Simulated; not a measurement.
# I6Cs2Te, PBE: a self-consistent calculation at fixed positions

Program: an electronic-structure code (development build), plane waves with its own PAW datasets. The cell is strained, with displaced atoms. It was generated, and needn't be a real material.

## Input

Lengths are in Å, energies in eV and positions fractional. Keys for the starting density, mixing and convergence are left out.

```yaml
crystal:
  lattice:
    - [0.030636, 5.816899, 5.699465]
    - [5.858309, 0.048021, 5.682079]
    - [5.782276, 5.72348, 0.124054]
  atoms:
    - { symbol: I, position: [0.738516, 0.26858, 0.251671] }
    - { symbol: I, position: [0.29329, 0.72814, 0.244868] }
    - { symbol: I, position: [0.224486, 0.7555, 0.768043] }
    - { symbol: I, position: [0.756892, 0.24427, 0.73396] }
    - { symbol: I, position: [0.262929, 0.253163, 0.748514] }
    - { symbol: I, position: [0.750647, 0.718728, 0.283991] }
    - { symbol: Cs, position: [0.243135, 0.218683, 0.268021] }
    - { symbol: Cs, position: [0.759393, 0.770941, 0.728139] }
    - { symbol: Te, position: [0.031944, 0.002385, 0.957759] }
kpoints:
  mp_grid: { grid: [3, 3, 3], shift: [0.5, 0.0, 0.0] }
magnetization:
  spin_polarized: false
scf:
  occupations: { method: fermi_dirac, width: 0.0152 }
  lower_state_search: "off"
hamiltonian:
  pseudopotentials: { kind: paw }
  xc: pbe
basis:
  ecutwfc: 420
```

## Result

- Free energy: -63405.0469 eV per cell, -7045.0052 eV per atom (its zero depends on the PAW datasets)
- Energy extrapolated to zero smearing: -63405.0469 eV per cell
- Valence electrons: 136
- k-points at the start of the run: 14
- Spin: not polarised

Electrons near each atom are the smooth valence density's integral over a sphere (radii in Å: I 1.40, Cs 1.40, Te 1.40). The spheres may overlap, only waves up to 11 Å⁻¹ are summed, and the values aren't ionic charges.

| Atom | Electrons |
|---|---|
| I 1 | 15.08 |
| I 2 | 15.06 |
| I 3 | 15.17 |
| I 4 | 15.08 |
| I 5 | 15.10 |
| I 6 | 15.07 |
| Cs 7 | 6.68 |
| Cs 8 | 6.68 |
| Te 9 | 13.97 |

Long-wave Fourier components of the smooth valence density, as the integral over the cell of the density times exp(-iG·r), in electrons:

| h k l | d, Å | Re | Im |
|---|---|---|---|
| 1 1 1 | 6.690 | 7.66 | 0.60 |
| 1 0 0 | 6.641 | 11.1 | -1.77 |
| 0 1 0 | 6.613 | 10.2 | -0.44 |
| 0 0 1 | 6.497 | 8.83 | 3.38 |
| 0 1 1 | 5.804 | 29.1 | 10.8 |
| 1 0 1 | 5.745 | 29.5 | 0.82 |
| 1 1 0 | 5.627 | 29.4 | -5.34 |
| 1 -1 0 | 4.100 | -3.30 | -4.56 |
| 1 2 1 | 4.078 | -4.34 | 4.73 |
| 2 1 1 | 4.071 | -3.67 | 7.35 |
| 1 1 2 | 4.066 | -4.92 | 0.59 |
| 1 0 -1 | 4.003 | -5.55 | -16.6 |
| 0 1 -1 | 3.970 | -4.19 | -8.39 |
| 1 2 2 | 3.505 | 8.95 | 2.86 |

This state isn't known to be the ground state.
